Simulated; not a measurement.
# N2Al2, PBEsol: a self-consistent calculation at fixed positions

Program: an electronic-structure code (development build), plane waves with its own PAW datasets. The cell matches entry 1535440 of the Crystallography Open Database, at 1.043 times its volume per atom.

## Input

Lengths are in Å, energies in eV and positions fractional. Keys for the starting density, mixing and convergence are left out.

```yaml
crystal:
  lattice:
    - [3.1884304, 0.0, 0.0]
    - [-1.5942152, 2.7612578, 0.0]
    - [0.0, 0.0, 5.11730909]
  atoms:
    - { symbol: "N", position: [0.6667, 0.3333, 0.381] }
    - { symbol: "N", position: [0.3334, 0.6667, 0.881] }
    - { symbol: Al, position: [0.6667, 0.3333, 0.0] }
    - { symbol: Al, position: [0.3334, 0.6667, 0.5] }
kpoints:
  mp_grid: { grid: [6, 6, 4], shift: [0.0, 0.0, 0.5] }
magnetization:
  spin_polarized: false
scf:
  occupations: { method: gaussian, width: 0.012 }
  lower_state_search: "off"
hamiltonian:
  pseudopotentials: { kind: paw }
  xc: pbesol
basis:
  ecutwfc: 420
```

## Result

- Free energy: -1811.7792 eV per cell, -452.9448 eV per atom (its zero depends on the PAW datasets)
- Energy extrapolated to zero smearing: -1811.7792 eV per cell
- Valence electrons: 16
- k-points at the start of the run: 26
- Spin: not polarised

Electrons near each atom are the smooth valence density's integral over a sphere (radii in Å: N 1.02, Al 1.40). The spheres may overlap, only waves up to 11 Å⁻¹ are summed, and the values aren't ionic charges.

| Atom | Electrons |
|---|---|
| N 1 | 5.06 |
| N 2 | 5.06 |
| Al 3 | 3.08 |
| Al 4 | 3.08 |

Long-wave Fourier components of the smooth valence density, as its integral over the cell times exp(-iG·r), in electrons:

| h k l | d, Å | Re | Im |
|---|---|---|---|
| 1 0 0 | 2.761 | -3.65 | 0.00 |
| 1 -1 0 | 2.761 | -3.65 | 0.00 |
| 0 1 0 | 2.761 | -3.65 | 0.00 |
| 0 0 2 | 2.559 | 0.83 | 6.12 |
| 1 0 1 | 2.430 | 3.38 | -3.43 |
| 1 0 -1 | 2.430 | -3.38 | -3.42 |
| 1 -1 1 | 2.430 | -3.38 | 3.43 |
| 1 -1 -1 | 2.430 | 3.38 | 3.42 |
| 0 1 1 | 2.430 | -3.38 | 3.42 |
| 0 1 -1 | 2.430 | 3.38 | 3.42 |
| 1 0 2 | 1.877 | -0.07 | -1.78 |
| 1 0 -2 | 1.877 | -0.07 | 1.78 |
| 1 -1 2 | 1.877 | -0.07 | -1.78 |
| 1 -1 -2 | 1.877 | -0.07 | 1.78 |

This state isn't known to be the ground state.
